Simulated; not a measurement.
# Na2Sc2Se4, a composed functional: a self-consistent calculation at fixed positions

Program: an electronic-structure code (development build), plane waves with its own PAW datasets. The cell is disordered. It was generated, and needn't be a real material.

## Input

Lengths are in Å, energies in eV and positions fractional. Keys for the starting density, mixing and convergence are left out.

```yaml
crystal:
  lattice:
    - [6.374757, 0.353353, 0.466622]
    - [-0.096809, 5.819886, -0.168568]
    - [-1.514772, 1.145146, 5.508909]
  atoms:
    - { symbol: Na, position: [0.758906, 0.479839, 0.706778] }
    - { symbol: Na, position: [0.224819, 0.791829, 0.313452] }
    - { symbol: Sc, position: [0.339628, 0.077864, 0.753363] }
    - { symbol: Sc, position: [0.987357, 0.309109, 0.268443] }
    - { symbol: Se, position: [0.808968, 0.958578, 0.816046] }
    - { symbol: Se, position: [0.219019, 0.559236, 0.822888] }
    - { symbol: Se, position: [0.629357, 0.993089, 0.227553] }
    - { symbol: Se, position: [0.52504, 0.445397, 0.208148] }
kpoints:
  mp_grid: { grid: [3, 3, 3], shift: [0.5, 0.0, 0.0] }
magnetization:
  spin_polarized: false
scf:
  occupations: { method: fermi_dirac }
  lower_state_search: "off"
hamiltonian:
  pseudopotentials: { kind: paw }
  xc: { exchange: rpw86, correlation: pbe }
basis:
  ecutwfc: 420
```

## Result

- Free energy: -29315.5477 eV per cell, -3664.4435 eV per atom (its zero depends on the PAW datasets)
- Energy extrapolated to zero smearing: -29315.4345 eV per cell
- Valence electrons: 104
- k-points at the start of the run: 14
- Spin: not polarised

Electrons near each atom are the smooth valence density's integral over a sphere (radii in Å: Na 1.40, Sc 1.40, Se 1.40). The spheres may overlap, only waves up to 11 Å⁻¹ are summed, and the values aren't ionic charges.

| Atom | Electrons |
|---|---|
| Na 1 | 8.28 |
| Na 2 | 8.30 |
| Sc 3 | 9.26 |
| Sc 4 | 9.30 |
| Se 5 | 14.84 |
| Se 6 | 14.93 |
| Se 7 | 14.85 |
| Se 8 | 14.91 |

Long-wave Fourier components of the smooth valence density, as its integral over the cell times exp(-iG·r), in electrons:

| h k l | d, Å | Re | Im |
|---|---|---|---|
| 1 0 0 | 6.283 | -10.1 | 5.12 |
| 0 1 0 | 5.721 | 0.18 | -1.25 |
| 0 0 1 | 5.636 | 11.4 | -1.54 |
| 1 0 -1 | 4.654 | -8.69 | -13.6 |
| 0 1 1 | 4.442 | -7.18 | 1.30 |
| 1 1 0 | 4.385 | 5.98 | 17.6 |
| 1 -1 0 | 4.090 | -8.37 | 13.7 |
| 1 0 1 | 3.850 | 1.41 | 16.6 |
| 1 -1 -1 | 3.800 | 1.88 | 4.90 |
| 0 1 -1 | 3.691 | 6.47 | 0.53 |
| 1 1 1 | 3.476 | -7.79 | 4.81 |
| 1 1 -1 | 3.446 | 8.78 | 24.4 |
| 2 0 0 | 3.141 | -18.2 | -5.80 |
| 2 0 -1 | 2.994 | 22.7 | 34.5 |

This state isn't known to be the ground state.
